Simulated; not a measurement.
# Ni2Sb4, r2SCAN: a self-consistent calculation at fixed positions

Program: an electronic-structure code (development build), plane waves with its own PAW datasets. The cell is a known structure type with other elements put in, at an estimated volume. It was generated, and needn't be a real material.

## Input

Lengths are in Å, energies in eV and positions fractional. Keys for the starting density, mixing and convergence are left out.

```yaml
crystal:
  lattice:
    - [5.584081, 0.0, 0.0]
    - [0.0, 5.584081, 0.0]
    - [0.0, 0.0, 3.686484]
  atoms:
    - { symbol: Ni, position: [0.0, 0.0, 0.0] }
    - { symbol: Ni, position: [0.5, 0.5, 0.5] }
    - { symbol: Sb, position: [0.303, 0.303, 0.0] }
    - { symbol: Sb, position: [0.197, 0.803, 0.5] }
    - { symbol: Sb, position: [0.697, 0.697, 0.0] }
    - { symbol: Sb, position: [0.803, 0.197, 0.5] }
kpoints:
  mp_grid: { grid: [3, 3, 5], shift: [0.5, 0.5, 0.0] }
magnetization:
  spin_polarized: false
scf:
  occupations: { method: methfessel_paxton, width: 0.0315 }
  lower_state_search: "off"
hamiltonian:
  pseudopotentials: { kind: paw }
  xc: r2scan
basis:
  ecutwfc: 500
```

## Result

- Free energy: -37685.5687 eV per cell, -6280.9281 eV per atom (its zero depends on the PAW datasets)
- Energy extrapolated to zero smearing: -37685.5686 eV per cell
- Valence electrons: 96
- k-points at the start of the run: 9
- Spin: not polarised

Electrons near each atom are the smooth valence density's integral over a sphere (radii in Å: Ni 1.38, Sb 1.40). The spheres may overlap, only waves up to 11 Å⁻¹ are summed, and the values aren't ionic charges.

| Atom | Electrons |
|---|---|
| Ni 1 | 18.55 |
| Ni 2 | 18.55 |
| Sb 3 | 13.30 |
| Sb 4 | 13.30 |
| Sb 5 | 13.30 |
| Sb 6 | 13.30 |

Long-wave Fourier components of the smooth valence density, as its integral over the cell times exp(-iG·r), in electrons:

| h k l | d, Å | Re | Im |
|---|---|---|---|
| 1 1 0 | 3.949 | 35.1 | 0.00 |
| 1 -1 0 | 3.949 | 35.1 | 0.00 |
| 0 1 1 | 3.076 | 15.9 | 0.00 |
| 0 1 -1 | 3.076 | 15.9 | 0.00 |
| 1 0 1 | 3.076 | 15.9 | 0.00 |
| 1 0 -1 | 3.076 | 15.9 | 0.00 |
| 0 2 0 | 2.792 | 0.21 | 0.00 |
| 2 0 0 | 2.792 | 0.21 | 0.00 |
| 1 1 1 | 2.695 | -28.8 | 0.00 |
| 1 1 -1 | 2.695 | -28.8 | 0.00 |
| 1 -1 1 | 2.695 | 28.8 | 0.00 |
| 1 -1 -1 | 2.695 | 28.8 | 0.00 |
| 1 2 0 | 2.497 | 17.5 | 0.00 |
| 1 -2 0 | 2.497 | -17.5 | 0.00 |

This state isn't known to be the ground state.
